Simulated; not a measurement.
# NaBr6YCs2, Hartree-Fock: a self-consistent calculation at fixed positions

Program: an electronic-structure code (development build), plane waves with its own PAW datasets. The cell is strained, with displaced atoms. It was generated, and needn't be a real material.

## Input

Lengths are in Å, energies in eV and positions fractional. Keys for the starting density, mixing and convergence are left out.

```yaml
crystal:
  lattice:
    - [-0.015071, 5.617174, 5.700246]
    - [5.604551, 0.013328, 5.671847]
    - [5.617432, 5.601657, 0.000446]
  atoms:
    - { symbol: Na, position: [0.484369, 0.524733, 0.528616] }
    - { symbol: Br, position: [0.774122, 0.215589, 0.270537] }
    - { symbol: Br, position: [0.238134, 0.759673, 0.224641] }
    - { symbol: Br, position: [0.23876, 0.781284, 0.725304] }
    - { symbol: Br, position: [0.696273, 0.279107, 0.761216] }
    - { symbol: Br, position: [0.224484, 0.230325, 0.814839] }
    - { symbol: Br, position: [0.728425, 0.783498, 0.275577] }
    - { symbol: "Y", position: [0.98572, 0.039636, 0.976543] }
    - { symbol: Cs, position: [0.221108, 0.299116, 0.240748] }
    - { symbol: Cs, position: [0.769149, 0.733307, 0.75455] }
kpoints:
  mp_grid: { grid: [2, 2, 2], shift: [0, 0, 0] }
magnetization:
  spin_polarized: false
scf:
  occupations: { method: methfessel_paxton, width: 0.0312 }
hamiltonian:
  pseudopotentials: { kind: paw }
  xc: hf
basis:
  ecutwfc: 420
```

## Result

The hybrid ran on the mesh above. Its free energy and density were then corrected to a 3×3×3 mesh, by adding the change that a PBE run showed between the two meshes.

- Free energy: -32978.0118 eV per cell, -3297.8012 eV per atom (its zero depends on the PAW datasets)
- Valence electrons: 80
- k-points at the start of the run: 8
- Spin: not polarised

Electrons near each atom are the smooth valence density's integral over a sphere (radii in Å: Na 1.40, Br 1.40, Y 1.40, Cs 1.40). The spheres may overlap, only waves up to 11 Å⁻¹ are summed, and the values aren't ionic charges.

| Atom | Electrons |
|---|---|
| Na 1 | 8.36 |
| Br 2 | 6.21 |
| Br 3 | 6.19 |
| Br 4 | 6.21 |
| Br 5 | 6.22 |
| Br 6 | 6.28 |
| Br 7 | 6.18 |
| Y 8 | 8.67 |
| Cs 9 | 6.66 |
| Cs 10 | 6.65 |

Long-wave Fourier components of the smooth valence density, as its integral over the cell times exp(-iG·r), in electrons:

| h k l | d, Å | Re | Im |
|---|---|---|---|
| 1 0 0 | 6.530 | 2.58 | -0.27 |
| 1 1 1 | 6.507 | 1.64 | 1.76 |
| 0 0 1 | 6.506 | 2.30 | 2.19 |
| 0 1 0 | 6.486 | 1.37 | -0.45 |
| 1 1 0 | 5.686 | 14.9 | -1.45 |
| 0 1 1 | 5.619 | 13.7 | -7.09 |
| 1 0 1 | 5.603 | 14.6 | -3.89 |
| 1 0 -1 | 4.006 | 14.6 | -0.04 |
| 2 1 1 | 4.001 | 14.6 | -3.93 |
| 1 2 1 | 3.987 | 13.7 | -3.97 |
| 0 1 -1 | 3.981 | 13.7 | -4.00 |
| 1 -1 0 | 3.968 | 13.9 | 4.45 |
| 1 1 2 | 3.966 | 13.1 | -7.80 |
| 2 1 0 | 3.430 | -4.49 | -1.48 |

This state isn't known to be the ground state.
